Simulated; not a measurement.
# AgCrSe2Te, r2SCAN +U with spin-orbit coupling: a self-consistent calculation at fixed positions

Program: an electronic-structure code (development build), plane waves with its own PAW datasets. The cell is a crystal's, with a point defect. It was generated, and needn't be a real material.

## Input

Lengths are in Å, energies in eV and positions fractional. Keys for the starting density, mixing and convergence are left out.

```yaml
crystal:
  lattice:
    - [2.129619, 3.632075, 0.092756]
    - [-1.983379, 3.547643, -0.016175]
    - [-1.822898, 1.239323, 7.958089]
  atoms:
    - { symbol: Ag, position: [0.174181, 0.767652, 0.438252] }
    - { symbol: Cr, position: [0.91006, 0.110966, 0.000375], spin: 3, spin_axis: [-0.22075, 0.15008, 0.96371] }
    - { symbol: Se, position: [0.253495, 0.492489, 0.833281] }
    - { symbol: Se, position: [0.746123, 0.529754, 0.218511] }
    - { symbol: Te, position: [0.723854, 0.114747, 0.642989] }
kpoints:
  mp_grid: { grid: [5, 5, 3], shift: [0.5, 0.5, 0.5] }
magnetization:
  noncollinear: true
  spin_orbit: true
scf:
  occupations: { method: gaussian, width: 0.0313 }
hamiltonian:
  pseudopotentials: { kind: paw_fr }
  xc: r2scan
  hubbard:
    projectors: all-electron-ortho-atomic
    sites: [{ species: Cr, l: d, u_eff: 1.56 }]
basis:
  ecutwfc: 500
```

## Result

- Free energy: -28909.6282 eV per cell, -5781.9256 eV per atom (its zero depends on the PAW datasets)
- Energy extrapolated to zero smearing: -28909.6273 eV per cell
- Valence electrons: 81
- k-points at the start of the run: 75
- Spin: spinor wavefunctions
- Total spin moment of the cell: about (-0.8, 0.6, 3.6) μB

Electrons near each atom are the smooth valence density's integral over a sphere (radii in Å: Ag 1.40, Cr 1.40, Se 1.40, Te 1.40). The spheres may overlap, only waves up to 11 Å⁻¹ are summed, and the values aren't ionic charges. The spin moments are the program's own, under a smooth weight round each atom that overlaps its neighbours', so an atom can show some of a neighbour's spin and they needn't add up to the total.

| Atom | Electrons | Spin moment (x, y, z), μB |
|---|---|---|
| Ag 1 | 18.05 | 0.00, 0.00, 0.00 |
| Cr 2 | 12.86 | -0.78, 0.53, 3.40 |
| Se 3 | 15.19 | 0.02, -0.01, -0.08 |
| Se 4 | 14.95 | 0.03, -0.02, -0.12 |
| Te 5 | 14.27 | 0.00, 0.00, -0.02 |

Eigenvalues of the Hubbard occupation matrices (spin and orbital together):

- Cr 2 3d: 0.03 0.04 0.05 0.08 0.12 0.64 0.86 0.97 0.98 0.98

Long-wave Fourier components of the smooth valence density, as its integral over the cell times exp(-iG·r), in electrons:

| h k l | d, Å | Re | Im |
|---|---|---|---|
| 0 0 1 | 7.990 | -2.08 | 2.87 |
| 0 0 2 | 3.995 | 0.85 | 5.13 |
| 1 0 0 | 3.616 | 12.9 | 3.70 |
| 1 1 0 | 3.537 | 26.5 | 12.6 |
| 1 1 1 | 3.455 | -32.4 | -6.78 |
| 0 1 1 | 3.450 | 6.44 | -8.01 |
| 1 0 -1 | 3.419 | -5.53 | 10.4 |
| 0 1 0 | 3.395 | -6.28 | 1.87 |
| 1 0 1 | 3.183 | 12.2 | 3.07 |
| 1 1 -1 | 3.051 | 19.4 | -8.03 |
| 0 1 2 | 2.980 | 8.26 | -8.41 |
| 1 1 2 | 2.900 | 9.14 | 8.39 |
| 0 1 -1 | 2.877 | -17.5 | -19.2 |
| 1 0 -2 | 2.818 | -16.9 | -14.3 |

This state isn't known to be the ground state.
